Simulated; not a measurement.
# Sr2Ag3O4I2, a composed functional: a self-consistent calculation at fixed positions

Program: an electronic-structure code (development build), plane waves with its own PAW datasets. The cell is a known structure type with other elements put in, at an estimated volume. It was generated, and needn't be a real material.

## Input

Lengths are in Å, energies in eV and positions fractional. Keys for the starting density, mixing and convergence are left out.

```yaml
crystal:
  lattice:
    - [0.0, 5.944618, 0.0]
    - [5.944618, 0.0, 0.0]
    - [2.972309, 2.972309, -7.205236]
  atoms:
    - { symbol: Sr, position: [0.369, 0.369, 0.262] }
    - { symbol: Sr, position: [0.631, 0.631, 0.738] }
    - { symbol: Ag, position: [0.5, 0.0, 0.0] }
    - { symbol: Ag, position: [0.0, 0.5, 0.0] }
    - { symbol: Ag, position: [0.0, 0.0, 0.0] }
    - { symbol: O, position: [0.25, 0.25, 0.0] }
    - { symbol: O, position: [0.25, 0.75, 0.0] }
    - { symbol: O, position: [0.75, 0.75, 0.0] }
    - { symbol: O, position: [0.75, 0.25, 0.0] }
    - { symbol: I, position: [0.75, 0.25, 0.5] }
    - { symbol: I, position: [0.25, 0.75, 0.5] }
kpoints:
  mp_grid: { grid: [4, 4, 3], shift: [0.5, 0.5, 0.5] }
magnetization:
  spin_polarized: false
scf:
  occupations: { method: fermi_dirac }
  lower_state_search: "off"
hamiltonian:
  pseudopotentials: { kind: paw }
  xc: { exchange: { slater: 0.35, b88: 0.65 }, correlation: vwn5 }
basis:
  ecutwfc: 420
```

## Result

- Free energy: -47168.5309 eV per cell, -4288.0483 eV per atom (its zero depends on the PAW datasets)
- Energy extrapolated to zero smearing: -47168.4778 eV per cell
- Valence electrons: 135
- k-points at the start of the run: 16
- Spin: not polarised

Electrons near each atom are the smooth valence density's integral over a sphere (radii in Å: Sr 1.40, Ag 1.40, O 0.95, I 1.40). The spheres may overlap, only waves up to 11 Å⁻¹ are summed, and the values aren't ionic charges.

| Atom | Electrons |
|---|---|
| Sr 1 | 7.96 |
| Sr 2 | 7.96 |
| Ag 3 | 18.30 |
| Ag 4 | 18.30 |
| Ag 5 | 18.25 |
| O 6 | 5.61 |
| O 7 | 5.61 |
| O 8 | 5.61 |
| O 9 | 5.61 |
| I 10 | 15.17 |
| I 11 | 15.17 |

Long-wave Fourier components of the smooth valence density, as its integral over the cell times exp(-iG·r), in electrons:

| h k l | d, Å | Re | Im |
|---|---|---|---|
| 0 0 1 | 7.205 | 43.6 | 0.00 |
| 0 1 0 | 5.495 | 6.39 | 0.00 |
| 0 1 1 | 5.495 | 6.39 | 0.00 |
| 1 0 0 | 5.495 | 6.39 | 0.00 |
| 1 0 1 | 5.495 | 6.39 | 0.00 |
| 1 1 1 | 4.204 | -28.3 | 0.00 |
| 1 -1 0 | 4.204 | -28.3 | 0.00 |
| 0 1 2 | 3.736 | 23.2 | 0.00 |
| 0 1 -1 | 3.736 | 23.2 | 0.00 |
| 1 0 2 | 3.736 | 23.2 | 0.00 |
| 1 0 -1 | 3.736 | 23.2 | 0.00 |
| 1 1 0 | 3.631 | 8.56 | 0.00 |
| 1 1 2 | 3.631 | 8.56 | 0.00 |
| 1 -1 1 | 3.631 | 8.56 | 0.00 |

This state isn't known to be the ground state.
